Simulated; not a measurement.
# Li4K4Se4, r2SCAN: a self-consistent calculation at fixed positions

Program: an electronic-structure code (development build), plane waves with its own PAW datasets. The cell is a slab in vacuum. It was generated, and needn't be a real material.

## Input

Lengths are in Å, energies in eV and positions fractional. Keys for the starting density, mixing and convergence are left out.

```yaml
crystal:
  lattice:
    - [4.502235, 0.0, 0.0]
    - [-0.248779, -7.001566, 0.0]
    - [0.0, 0.0, 25.67765796]
  atoms:
    - { symbol: Li, position: [0.73224, 0.981526, 0.45691515] }
    - { symbol: Li, position: [0.714694, 0.00273, 0.62994685] }
    - { symbol: Li, position: [0.237698, 0.990931, 0.3756945] }
    - { symbol: Li, position: [0.226947, 0.997991, 0.54675984] }
    - { symbol: K, position: [0.216987, 0.641716, 0.45952958] }
    - { symbol: K, position: [0.187584, 0.626574, 0.63160871] }
    - { symbol: K, position: [0.724404, 0.352911, 0.36839129] }
    - { symbol: K, position: [0.747261, 0.30336, 0.54084549] }
    - { symbol: Se, position: [0.277169, 0.216868, 0.46722572] }
    - { symbol: Se, position: [0.201812, 0.197345, 0.63094363] }
    - { symbol: Se, position: [0.699013, 0.794005, 0.37865337] }
    - { symbol: Se, position: [0.777723, 0.801951, 0.53559113] }
kpoints:
  mp_grid: { grid: [4, 3, 1], shift: [0.5, 0.0, 0.0] }
magnetization:
  spin_polarized: false
scf:
  occupations: { method: fermi_dirac }
hamiltonian:
  pseudopotentials: { kind: paw }
  xc: r2scan
basis:
  ecutwfc: 500
efield:
  axis: 3
  dipole_correction: true
```

## Result

- Free energy: -28916.8045 eV per cell, -2409.7337 eV per atom (its zero depends on the PAW datasets)
- Energy extrapolated to zero smearing: -28916.8044 eV per cell
- Valence electrons: 112
- k-points at the start of the run: 6
- Spin: not polarised

Electrons near each atom are the smooth valence density's integral over a sphere (radii in Å: Li 1.40, K 1.40, Se 1.40). The spheres may overlap, only waves up to 11 Å⁻¹ are summed, and the values aren't ionic charges.

| Atom | Electrons |
|---|---|
| Li 1 | 2.90 |
| Li 2 | 2.56 |
| Li 3 | 2.55 |
| Li 4 | 2.85 |
| K 5 | 7.91 |
| K 6 | 7.83 |
| K 7 | 7.83 |
| K 8 | 7.91 |
| Se 9 | 15.13 |
| Se 10 | 15.06 |
| Se 11 | 15.08 |
| Se 12 | 15.12 |

Long-wave Fourier components of the smooth valence density, as the integral over the cell of the density times exp(-iG·r), in electrons:

| h k l | d, Å | Re | Im |
|---|---|---|---|
| 0 0 1 | 25.678 | -92.6 | 1.12 |
| 0 0 2 | 12.839 | 46.5 | -0.61 |
| 0 0 3 | 8.559 | -1.12 | -1.43 |
| 0 1 0 | 7.002 | 9.80 | -1.74 |
| 0 1 1 | 6.755 | 1.13 | 2.36 |
| 0 1 -1 | 6.755 | -18.2 | -0.32 |
| 0 0 4 | 6.419 | -20.0 | 3.11 |
| 0 1 2 | 6.147 | -6.56 | -1.74 |
| 0 1 -2 | 6.147 | 17.4 | 2.37 |
| 0 1 3 | 5.419 | 2.57 | 1.56 |
| 0 1 -3 | 5.419 | -6.15 | -2.61 |
| 0 0 5 | 5.136 | 11.7 | -2.49 |
| 0 1 4 | 4.732 | 8.51 | -3.20 |
| 0 1 -4 | 4.732 | -10.0 | 0.72 |

This state isn't known to be the ground state.
